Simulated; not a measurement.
# K2Sc2S4, r2SCAN: a self-consistent calculation at fixed positions

Program: an electronic-structure code (development build), plane waves with its own PAW datasets. The cell is a known structure type with other elements put in, at an estimated volume, with no exact symmetry. It was generated, and needn't be a real material.

## Input

Lengths are in Å, energies in eV and positions fractional. Keys for the starting density, mixing and convergence are left out.

```yaml
crystal:
  lattice:
    - [5.71022921, 3.48537848, 0.04769348]
    - [-1.96889244, 3.59879658, 0.05368089]
    - [0.0270533, -2.26581079, 7.47490825]
  atoms:
    - { symbol: K, position: [0.001974, 0.017255, 0.982785] }
    - { symbol: K, position: [0.500288, 0.51133, 0.989827] }
    - { symbol: Sc, position: [0.239991, 0.774965, 0.51561] }
    - { symbol: Sc, position: [0.749864, 0.242425, 0.503445] }
    - { symbol: S, position: [0.112766, 0.367495, 0.707523] }
    - { symbol: S, position: [0.632957, 0.846488, 0.686721] }
    - { symbol: S, position: [0.380643, 0.139052, 0.313671] }
    - { symbol: S, position: [0.880004, 0.600279, 0.303059] }
kpoints:
  mp_grid: { grid: [3, 5, 3], shift: [0.0, 0.5, 0.0] }
magnetization:
  spin_polarized: false
scf:
  occupations: { method: fermi_dirac }
  lower_state_search: "off"
hamiltonian:
  pseudopotentials: { kind: paw }
  xc: r2scan
basis:
  ecutwfc: 500
```

## Result

- Free energy: -11004.7919 eV per cell, -1375.5990 eV per atom (its zero depends on the PAW datasets)
- Energy extrapolated to zero smearing: -11004.7919 eV per cell
- Valence electrons: 64
- k-points at the start of the run: 23
- Spin: not polarised

Electrons near each atom are the smooth valence density's integral over a sphere (radii in Å: K 1.40, Sc 1.40, S 1.32). The spheres may overlap, only waves up to 11 Å⁻¹ are summed, and the values aren't ionic charges.

| Atom | Electrons |
|---|---|
| K 1 | 7.85 |
| K 2 | 7.83 |
| Sc 3 | 9.23 |
| Sc 4 | 9.31 |
| S 5 | 5.37 |
| S 6 | 5.37 |
| S 7 | 5.31 |
| S 8 | 5.32 |

Long-wave Fourier components of the smooth valence density, as its integral over the cell times exp(-iG·r), in electrons:

| h k l | d, Å | Re | Im |
|---|---|---|---|
| 0 0 1 | 7.507 | -11.0 | 2.57 |
| 1 0 0 | 6.622 | 1.03 | 0.44 |
| 1 0 -1 | 5.333 | -0.50 | -1.34 |
| 1 0 1 | 4.666 | 0.42 | 0.32 |
| 0 1 0 | 3.979 | 0.46 | -0.71 |
| 0 1 -1 | 3.926 | -0.42 | -0.75 |
| 0 0 2 | 3.754 | 14.9 | 0.75 |
| 1 1 -1 | 3.508 | 1.22 | -2.24 |
| 1 0 -2 | 3.471 | -0.32 | -0.45 |
| 1 1 0 | 3.431 | 11.7 | -2.25 |
| 1 -1 0 | 3.390 | -2.06 | -0.24 |
| 2 0 0 | 3.311 | -1.70 | -1.01 |
| 1 -1 1 | 3.260 | 12.4 | 3.37 |
| 0 1 1 | 3.212 | -2.46 | 0.37 |

This state isn't known to be the ground state.
